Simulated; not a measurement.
# O6PbHg2, a composed functional: a self-consistent calculation at fixed positions

Program: an electronic-structure code (development build), plane waves with its own PAW datasets. The cell is a known structure type with other elements put in, at an estimated volume. It was generated, and needn't be a real material.

## Input

Lengths are in Å, energies in eV and positions fractional. Keys for the starting density, mixing and convergence are left out.

```yaml
crystal:
  lattice:
    - [2.621204, 4.540055, 0.0]
    - [-2.621204, 4.540055, 0.0]
    - [0.0, 0.0, 5.320146]
  atoms:
    - { symbol: O, position: [0.37952, 0.62048, 0.29531] }
    - { symbol: O, position: [0.0, 0.37952, 0.29531] }
    - { symbol: O, position: [0.62048, 0.0, 0.29531] }
    - { symbol: O, position: [0.0, 0.62048, 0.70469] }
    - { symbol: O, position: [0.62048, 0.37952, 0.70469] }
    - { symbol: O, position: [0.37952, 0.0, 0.70469] }
    - { symbol: Pb, position: [0.0, 0.0, 0.0] }
    - { symbol: Hg, position: [0.3333, 0.3334, 0.5] }
    - { symbol: Hg, position: [0.6667, 0.6666, 0.5] }
kpoints:
  mp_grid: { grid: [3, 3, 2], shift: [0, 0, 0] }
magnetization:
  spin_polarized: false
scf:
  occupations: { method: gaussian, width: 0.0233 }
hamiltonian:
  pseudopotentials: { kind: paw }
  xc:
    exchange: pbe
    correlation: pbe
    exx: { coeff: 0.178, omega: 0.214 }
basis:
  ecutwfc: 420
```

## Result

The hybrid ran on the mesh above. Its free energy and density were then corrected to a 4×4×4 mesh, by adding the change that a PBE run showed between the two meshes.

- Free energy: -42923.5387 eV per cell, -4769.2821 eV per atom (its zero depends on the PAW datasets)
- Valence electrons: 90
- k-points at the start of the run: 8
- Spin: not polarised

Electrons near each atom are the smooth valence density's integral over a sphere (radii in Å: O 0.95, Pb 1.40, Hg 1.40). The spheres may overlap, only waves up to 11 Å⁻¹ are summed, and the values aren't ionic charges.

| Atom | Electrons |
|---|---|
| O 1 | 5.68 |
| O 2 | 5.68 |
| O 3 | 5.67 |
| O 4 | 5.68 |
| O 5 | 5.68 |
| O 6 | 5.67 |
| Pb 7 | 11.72 |
| Hg 8 | 19.67 |
| Hg 9 | 19.67 |

Long-wave Fourier components of the smooth valence density, as its integral over the cell times exp(-iG·r), in electrons:

| h k l | d, Å | Re | Im |
|---|---|---|---|
| 0 0 1 | 5.320 | -31.7 | 0.00 |
| 0 1 0 | 4.540 | -10.4 | 0.00 |
| 1 1 0 | 4.540 | -10.4 | 0.00 |
| 1 0 0 | 4.540 | -10.4 | 0.00 |
| 0 1 1 | 3.454 | 23.2 | 0.00 |
| 0 1 -1 | 3.454 | 23.2 | 0.00 |
| 1 0 1 | 3.454 | 23.1 | 0.00 |
| 1 0 -1 | 3.454 | 23.1 | 0.00 |
| 1 1 1 | 3.454 | 23.1 | 0.00 |
| 1 1 -1 | 3.454 | 23.1 | 0.00 |
| 0 0 2 | 2.660 | 8.14 | 0.00 |
| 1 2 0 | 2.621 | 16.9 | 0.00 |
| 1 -1 0 | 2.621 | 16.9 | 0.00 |
| 2 1 0 | 2.621 | 16.9 | 0.00 |

This state isn't known to be the ground state.
